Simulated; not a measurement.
# Sb, HSE06 with spin-orbit coupling: a self-consistent calculation at fixed positions

Program: an electronic-structure code (development build), plane waves with its own PAW datasets. The cell is a known structure type with other elements put in, at an estimated volume. It was generated, and needn't be a real material.

## Input

Lengths are in Å, energies in eV and positions fractional. Keys for the starting density, mixing and convergence are left out.

```yaml
crystal:
  lattice:
    - [0.0, 2.490519, 2.490519]
    - [2.490519, 0.0, 2.490519]
    - [2.490519, 2.490519, 0.0]
  atoms:
    - { symbol: Sb, position: [0.0, 0.0, 0.0] }
kpoints:
  mp_grid: { grid: [4, 4, 4], shift: [0, 0, 0] }
magnetization:
  noncollinear: true
  spin_orbit: true
scf:
  occupations: { method: fermi_dirac }
hamiltonian:
  pseudopotentials: { kind: paw_fr }
  xc: hse06
basis:
  ecutwfc: 420
```

## Result

The hybrid ran on the mesh above. Its free energy and density were then corrected to a 6×6×6 mesh, by adding the change that a PBE run showed between the two meshes.

- Free energy: -6486.2155 eV per cell, -6486.2155 eV per atom (its zero depends on the PAW datasets)
- Valence electrons: 15
- k-points at the start of the run: 8
- Spin: spinor wavefunctions, with every site's spin moment under 0.01 μB

Electrons near each atom are the smooth valence density's integral over a sphere (radii in Å: Sb 1.40). The spheres may overlap, only waves up to 11 Å⁻¹ are summed, and the values aren't ionic charges.

| Atom | Electrons |
|---|---|
| Sb 1 | 12.83 |

Long-wave Fourier components of the smooth valence density, as its integral over the cell times exp(-iG·r), in electrons:

| h k l | d, Å | Re | Im |
|---|---|---|---|
| 0 0 1 | 2.876 | 8.47 | 0.00 |
| 0 1 0 | 2.876 | 8.47 | 0.00 |
| 1 0 0 | 2.876 | 8.47 | 0.00 |
| 1 1 1 | 2.876 | 8.47 | 0.00 |
| 0 1 1 | 2.490 | 7.42 | 0.00 |
| 1 0 1 | 2.490 | 7.42 | 0.00 |
| 1 1 0 | 2.490 | 7.42 | 0.00 |
| 0 1 -1 | 1.761 | 5.02 | 0.00 |
| 1 0 -1 | 1.761 | 5.02 | 0.00 |
| 1 1 2 | 1.761 | 5.02 | 0.00 |
| 1 -1 0 | 1.761 | 5.02 | 0.00 |
| 1 2 1 | 1.761 | 5.02 | 0.00 |
| 2 1 1 | 1.761 | 5.02 | 0.00 |
| 0 1 2 | 1.502 | 3.96 | 0.00 |

This state isn't known to be the ground state.
